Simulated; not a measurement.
# Cr2S2C, HSE06: a self-consistent calculation at fixed positions

Program: an electronic-structure code (development build), plane waves with its own PAW datasets. The cell is a known structure type with other elements put in, at an estimated volume. It was generated, and needn't be a real material.

## Input

Lengths are in Å, energies in eV and positions fractional. Keys for the starting density, mixing and convergence are left out.

```yaml
crystal:
  lattice:
    - [1.5869364, 2.74864788, 0.0]
    - [-1.5869364, 2.74864788, 0.0]
    - [0.0, -1.83243192, 8.22873574]
  atoms:
    - { symbol: Cr, position: [0.374, 0.374, 0.122], spin: 3.0 }
    - { symbol: Cr, position: [0.626, 0.626, 0.878], spin: -3.0 }
    - { symbol: S, position: [0.23, 0.23, 0.69] }
    - { symbol: S, position: [0.77, 0.77, 0.31] }
    - { symbol: C, position: [0.0, 0.0, 0.0] }
kpoints:
  mp_grid: { grid: [7, 7, 3], shift: [0, 0, 0] }
magnetization:
  spin_polarized: true
scf:
  occupations: { method: fermi_dirac }
hamiltonian:
  pseudopotentials: { kind: paw }
  xc: hse06
basis:
  ecutwfc: 420
```

## Result

- Free energy: -8810.1229 eV per cell, -1762.0246 eV per atom (its zero depends on the PAW datasets)
- Energy extrapolated to zero smearing: -8810.1049 eV per cell
- Valence electrons: 44
- k-points at the start of the run: 44
- Spin: collinear
- Total spin moment of the cell: about -4.2 μB

Electrons near each atom are the smooth valence density's integral over a sphere (radii in Å: Cr 1.40, S 1.32, C 1.06). The spheres may overlap, only waves up to 11 Å⁻¹ are summed, and the values aren't ionic charges. The spin moments are the program's own, from other spheres that don't overlap.

| Atom | Electrons | Spin moment, μB |
|---|---|---|
| Cr 1 | 13.88 | -2.33 |
| Cr 2 | 13.88 | -2.33 |
| S 3 | 5.29 | 0.30 |
| S 4 | 5.29 | 0.30 |
| C 5 | 3.94 | 0.47 |

Long-wave Fourier components of the smooth valence density, as its integral over the cell times exp(-iG·r), in electrons:

| h k l | d, Å | Re | Im |
|---|---|---|---|
| 0 0 1 | 8.229 | 18.6 | 0.00 |
| 0 0 2 | 4.114 | -1.76 | 0.00 |
| 0 0 3 | 2.743 | -5.75 | 0.00 |
| 0 1 0 | 2.732 | -9.64 | 0.00 |
| 1 0 0 | 2.732 | -9.64 | 0.00 |
| 1 1 -1 | 2.732 | -9.64 | 0.00 |
| 0 1 -1 | 2.683 | -2.18 | 0.00 |
| 1 0 -1 | 2.683 | -2.18 | 0.00 |
| 1 1 0 | 2.683 | -2.18 | 0.00 |
| 0 1 1 | 2.511 | -11.3 | 0.00 |
| 1 0 1 | 2.511 | -11.3 | 0.00 |
| 1 1 -2 | 2.511 | -11.3 | 0.00 |
| 0 1 -2 | 2.402 | 14.4 | 0.00 |
| 1 0 -2 | 2.402 | 14.4 | 0.00 |

This state isn't known to be the ground state. A hybrid can settle in a wrong state on a partly filled d or f shell, so these values are doubtful.
